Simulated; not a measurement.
# Be8Fe4, r2SCAN: a self-consistent calculation at fixed positions

Program: an electronic-structure code (development build), plane waves with its own PAW datasets. The cell is strained, with displaced atoms. It was generated, and needn't be a real material.

## Input

Lengths are in Å, energies in eV and positions fractional. Keys for the starting density, mixing and convergence are left out.

```yaml
crystal:
  lattice:
    - [4.338167, -0.010385, 0.015635]
    - [-2.178077, 3.674573, -0.007362]
    - [0.025439, 0.000855, 6.90758]
  atoms:
    - { symbol: Be, position: [0.833711, 0.656697, 0.246651] }
    - { symbol: Be, position: [0.171057, 0.820677, 0.751057] }
    - { symbol: Be, position: [0.324497, 0.162379, 0.247664] }
    - { symbol: Be, position: [0.161843, 0.320354, 0.749335] }
    - { symbol: Be, position: [0.836361, 0.180714, 0.246327] }
    - { symbol: Be, position: [0.660893, 0.834566, 0.754451] }
    - { symbol: Be, position: [0.985559, 0.987466, 0.012806] }
    - { symbol: Be, position: [0.001674, 0.000535, 0.503808] }
    - { symbol: Fe, position: [0.330626, 0.656918, 0.065303] }
    - { symbol: Fe, position: [0.661703, 0.330895, 0.558861] }
    - { symbol: Fe, position: [0.339828, 0.669757, 0.435159] }
    - { symbol: Fe, position: [0.674445, 0.344917, 0.937522] }
kpoints:
  mp_grid: { grid: [5, 5, 3], shift: [0.0, 0.0, 0.5] }
magnetization:
  spin_polarized: false
scf:
  occupations: { method: fermi_dirac }
  lower_state_search: "off"
hamiltonian:
  pseudopotentials: { kind: paw }
  xc: r2scan
basis:
  ecutwfc: 500
```

## Result

- Free energy: -18689.3805 eV per cell, -1557.4484 eV per atom (its zero depends on the PAW datasets)
- Energy extrapolated to zero smearing: -18689.1530 eV per cell
- Valence electrons: 80
- k-points at the start of the run: 38
- Spin: not polarised

Electrons near each atom are the smooth valence density's integral over a sphere (radii in Å: Be 1.31, Fe 1.40). The spheres may overlap, only waves up to 11 Å⁻¹ are summed, and the values aren't ionic charges.

| Atom | Electrons |
|---|---|
| Be 1 | 2.51 |
| Be 2 | 2.40 |
| Be 3 | 2.47 |
| Be 4 | 2.43 |
| Be 5 | 2.48 |
| Be 6 | 2.43 |
| Be 7 | 2.47 |
| Be 8 | 2.40 |
| Fe 9 | 15.89 |
| Fe 10 | 15.85 |
| Fe 11 | 15.85 |
| Fe 12 | 15.87 |

Long-wave Fourier components of the smooth valence density, as its integral over the cell times exp(-iG·r), in electrons:

| h k l | d, Å | Re | Im |
|---|---|---|---|
| 0 0 1 | 6.907 | 0.00 | -0.86 |
| 1 -1 0 | 3.742 | -21.6 | 0.16 |
| 1 0 0 | 3.727 | -22.6 | 0.29 |
| 0 1 0 | 3.669 | -23.7 | 0.11 |
| 0 0 2 | 3.454 | 31.3 | 0.10 |
| 1 -1 1 | 3.299 | 15.2 | 0.32 |
| 1 0 1 | 3.288 | -13.3 | 0.52 |
| 1 -1 -1 | 3.282 | -14.5 | 0.03 |
| 1 0 -1 | 3.271 | 16.1 | -0.19 |
| 0 1 1 | 3.241 | 12.8 | 0.51 |
| 0 1 -1 | 3.240 | -15.8 | -0.09 |
| 1 -1 2 | 2.546 | -13.0 | -0.96 |
| 1 0 2 | 2.541 | -15.0 | 0.74 |
| 1 -1 -2 | 2.530 | -13.8 | -0.27 |

This state isn't known to be the ground state.
